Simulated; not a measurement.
# Sn8Pt2Yb2, PBE: a self-consistent calculation at fixed positions

Program: an electronic-structure code (development build), plane waves with its own PAW datasets. The cell is a known structure type with other elements put in, then strained and with its atoms displaced. It was generated, and needn't be a real material.

## Input

Lengths are in Å, energies in eV and positions fractional. Keys for the starting density, mixing and convergence are left out.

```yaml
crystal:
  lattice:
    - [4.429229, -0.059327, 0.008601]
    - [2.32506, -8.244145, -0.103221]
    - [-0.014543, -0.097659, -7.631833]
  atoms:
    - { symbol: Sn, position: [0.495955, 0.987218, 0.015679] }
    - { symbol: Sn, position: [0.529974, 0.968185, 0.513213] }
    - { symbol: Pt, position: [0.827753, 0.42187, 0.77453] }
    - { symbol: Pt, position: [0.235251, 0.559427, 0.210567] }
    - { symbol: Sn, position: [0.327172, 0.374597, 0.902226] }
    - { symbol: Sn, position: [0.709522, 0.661766, 0.474865] }
    - { symbol: Sn, position: [0.687943, 0.604578, 0.001254] }
    - { symbol: Sn, position: [0.315718, 0.385842, 0.535635] }
    - { symbol: Yb, position: [0.13699, 0.739226, 0.771226] }
    - { symbol: Yb, position: [0.869805, 0.284708, 0.230675] }
    - { symbol: Sn, position: [0.947603, 0.129065, 0.774544] }
    - { symbol: Sn, position: [0.045147, 0.856728, 0.282652] }
kpoints:
  mp_grid: { grid: [4, 3, 3], shift: [0.5, 0.5, 0.5] }
magnetization:
  spin_polarized: false
scf:
  occupations: { method: gaussian, width: 0.0253 }
  lower_state_search: "off"
hamiltonian:
  pseudopotentials: { kind: paw }
  xc: pbe
basis:
  ecutwfc: 420
```

## Result

- Free energy: -100829.4827 eV per cell, -8402.4569 eV per atom (its zero depends on the PAW datasets)
- Energy extrapolated to zero smearing: -100829.4809 eV per cell
- Valence electrons: 196
- k-points at the start of the run: 18
- Spin: not polarised

Electrons near each atom are the smooth valence density's integral over a sphere (radii in Å: Sn 1.40, Pt 1.40, Yb 1.40). The spheres may overlap, only waves up to 11 Å⁻¹ are summed, and the values aren't ionic charges.

| Atom | Electrons |
|---|---|
| Sn 1 | 12.22 |
| Sn 2 | 12.36 |
| Pt 3 | 17.67 |
| Pt 4 | 17.12 |
| Sn 5 | 12.74 |
| Sn 6 | 12.42 |
| Sn 7 | 12.71 |
| Sn 8 | 12.34 |
| Yb 9 | 22.13 |
| Yb 10 | 22.01 |
| Sn 11 | 12.43 |
| Sn 12 | 12.39 |

Long-wave Fourier components of the smooth valence density, as its integral over the cell times exp(-iG·r), in electrons:

| h k l | d, Å | Re | Im |
|---|---|---|---|
| 0 1 0 | 8.210 | -30.2 | 4.30 |
| 0 0 1 | 7.630 | 9.79 | 8.18 |
| 0 1 1 | 5.663 | -11.0 | -7.28 |
| 0 1 -1 | 5.518 | -4.46 | -4.53 |
| 1 1 0 | 4.304 | 9.42 | -0.64 |
| 1 0 0 | 4.247 | 17.2 | 0.93 |
| 0 2 0 | 4.105 | -2.59 | 14.2 |
| 0 0 2 | 3.815 | -27.8 | 9.27 |
| 1 1 1 | 3.753 | 6.42 | -6.77 |
| 1 1 -1 | 3.745 | 9.91 | -4.56 |
| 1 0 -1 | 3.728 | -3.33 | -2.68 |
| 1 0 1 | 3.693 | 8.41 | 0.08 |
| 0 2 1 | 3.655 | 5.82 | -8.89 |
| 0 2 -1 | 3.576 | 4.49 | -6.19 |

This state isn't known to be the ground state.
